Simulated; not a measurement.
# Mn2Cu2S4, PBE +U: a self-consistent calculation at fixed positions

Program: an electronic-structure code (development build), plane waves with its own PAW datasets. The cell is a known structure type with other elements put in, at an estimated volume. It was generated, and needn't be a real material.

## Input

Lengths are in Å, energies in eV and positions fractional. Keys for the starting density, mixing and convergence are left out.

```yaml
crystal:
  lattice:
    - [0.0, 5.20623241, 0.0]
    - [5.20623241, 0.0, 0.0]
    - [2.60311571, 2.60311571, -5.09823535]
  atoms:
    - { symbol: Mn, position: [0.0, 0.0, 0.0], spin: -4.5 }
    - { symbol: Mn, position: [0.75, 0.25, 0.5], spin: -4.5 }
    - { symbol: Cu, position: [0.5, 0.5, 0.0], spin: 1.0 }
    - { symbol: Cu, position: [0.25, 0.75, 0.5], spin: 1.0 }
    - { symbol: S, position: [0.375, 0.397, 0.75] }
    - { symbol: S, position: [0.603, 0.125, 0.25] }
    - { symbol: S, position: [0.875, 0.853, 0.75] }
    - { symbol: S, position: [0.147, 0.625, 0.25] }
kpoints:
  mp_grid: { grid: [4, 4, 4], shift: [0.0, 0.0, 0.5] }
magnetization:
  spin_polarized: true
scf:
  occupations: { method: fermi_dirac }
hamiltonian:
  pseudopotentials: { kind: paw }
  xc: pbe
  hubbard:
    projectors: all-electron-ortho-atomic
    sites:
      - { species: Cu, l: d, u_eff: 2.89 }
      - { species: Mn, l: d, u_eff: 6.05 }
      - { species: S, l: p, u_eff: 0.0 }
    v: [{ species: [Cu, S], l: [d, p], v: 0.51, r_cut: 2.609 }]
total_charge: -1
basis:
  ecutwfc: 420
```

## Result

- Free energy: -24645.4184 eV per cell, -3080.6773 eV per atom (its zero depends on the PAW datasets)
- Energy extrapolated to zero smearing: -24645.3818 eV per cell
- Valence electrons: 93
- k-points at the start of the run: 11
- Spin: collinear
- Total spin moment of the cell: about -9.0 μB

Electrons near each atom are the smooth valence density's integral over a sphere (radii in Å: Mn 1.40, Cu 1.40, S 1.32). The spheres may overlap, only waves up to 11 Å⁻¹ are summed, and the values aren't ionic charges. The spin moments are the program's own, from other spheres that don't overlap.

| Atom | Electrons | Spin moment, μB |
|---|---|---|
| Mn 1 | 14.47 | -4.14 |
| Mn 2 | 14.47 | -4.14 |
| Cu 3 | 19.29 | 0.08 |
| Cu 4 | 19.29 | 0.08 |
| S 5 | 5.77 | 0.06 |
| S 6 | 5.77 | 0.06 |
| S 7 | 5.77 | 0.06 |
| S 8 | 5.77 | 0.06 |

Long-wave Fourier components of the smooth valence density, as its integral over the cell times exp(-iG·r), in electrons:

| h k l | d, Å | Re | Im |
|---|---|---|---|
| 0 1 1 | 4.637 | -5.16 | -5.16 |
| 1 0 1 | 4.637 | -5.16 | 5.16 |
| 0 1 0 | 4.637 | -5.16 | 5.16 |
| 1 0 0 | 4.637 | -5.16 | -5.16 |
| 1 1 2 | 2.985 | 49.6 | -10.6 |
| 1 -1 1 | 2.985 | 49.6 | 10.6 |
| 1 -1 -1 | 2.985 | 49.6 | -10.6 |
| 1 1 0 | 2.985 | 49.6 | 10.6 |
| 0 1 2 | 2.846 | -3.78 | 3.78 |
| 1 0 2 | 2.846 | -3.78 | -3.78 |
| 0 1 -1 | 2.846 | -3.78 | -3.78 |
| 1 0 -1 | 2.846 | -3.78 | 3.78 |
| 0 2 1 | 2.603 | 38.1 | 0.00 |
| 2 0 1 | 2.603 | 38.1 | 0.00 |

This state isn't known to be the ground state.
